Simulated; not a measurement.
# Sn2As4Zn2Ga, r2SCAN: a self-consistent calculation at fixed positions

Program: an electronic-structure code (development build), plane waves with its own PAW datasets. The cell is a crystal's, with a point defect. It was generated, and needn't be a real material.

## Input

Lengths are in Å, energies in eV and positions fractional. Keys for the starting density, mixing and convergence are left out.

```yaml
crystal:
  lattice:
    - [0.026095, 6.046066, -0.151646]
    - [6.154226, 0.026095, 0.106121]
    - [2.984039, 3.187727, -5.990682]
  atoms:
    - { symbol: Sn, position: [0.502001, 0.49424, 0.003732] }
    - { symbol: Sn, position: [0.249624, 0.75376, 0.499084] }
    - { symbol: As, position: [0.381277, 0.367029, 0.749719] }
    - { symbol: As, position: [0.633795, 0.118118, 0.255478] }
    - { symbol: As, position: [0.871398, 0.882831, 0.751424] }
    - { symbol: As, position: [0.110556, 0.62796, 0.245958] }
    - { symbol: Zn, position: [0.997667, 0.002504, 0.001903] }
    - { symbol: Zn, position: [0.749457, 0.251899, 0.497355] }
    - { symbol: Ga, position: [0.483264, 0.976795, 0.987651] }
kpoints:
  mp_grid: { grid: [4, 3, 3], shift: [0.0, 0.5, 0.0] }
magnetization:
  spin_polarized: false
scf:
  occupations: { method: gaussian, width: 0.0405 }
  lower_state_search: "off"
hamiltonian:
  pseudopotentials: { kind: paw }
  xc: r2scan
basis:
  ecutwfc: 500
```

## Result

- Free energy: -41976.6586 eV per cell, -4664.0732 eV per atom (its zero depends on the PAW datasets)
- Energy extrapolated to zero smearing: -41976.6572 eV per cell
- Valence electrons: 125
- k-points at the start of the run: 19
- Spin: not polarised

Electrons near each atom are the smooth valence density's integral over a sphere (radii in Å: Sn 1.40, As 1.40, Zn 1.40, Ga 1.40). The spheres may overlap, only waves up to 11 Å⁻¹ are summed, and the values aren't ionic charges.

| Atom | Electrons |
|---|---|
| Sn 1 | 12.32 |
| Sn 2 | 12.32 |
| As 3 | 14.15 |
| As 4 | 14.13 |
| As 5 | 14.24 |
| As 6 | 14.18 |
| Zn 7 | 11.21 |
| Zn 8 | 11.19 |
| Ga 9 | 12.13 |

Long-wave Fourier components of the smooth valence density, as its integral over the cell times exp(-iG·r), in electrons:

| h k l | d, Å | Re | Im |
|---|---|---|---|
| 0 0 1 | 5.960 | 11.5 | 0.27 |
| 0 1 0 | 5.547 | 12.0 | 1.66 |
| 1 0 1 | 5.501 | -10.5 | -3.02 |
| 0 1 1 | 5.389 | 10.9 | 2.13 |
| 1 0 0 | 5.281 | -11.3 | 0.20 |
| 1 1 1 | 4.331 | -10.2 | -2.57 |
| 1 -1 0 | 4.288 | -10.5 | -0.54 |
| 1 -1 1 | 3.586 | 27.3 | 44.3 |
| 1 1 2 | 3.523 | 27.7 | -48.5 |
| 1 1 0 | 3.485 | 26.4 | 41.7 |
| 1 0 2 | 3.399 | -11.2 | -4.40 |
| 0 1 -1 | 3.393 | 8.05 | 0.35 |
| 1 -1 -1 | 3.385 | 26.3 | -41.9 |
| 0 1 2 | 3.285 | 9.00 | 3.79 |

This state isn't known to be the ground state.
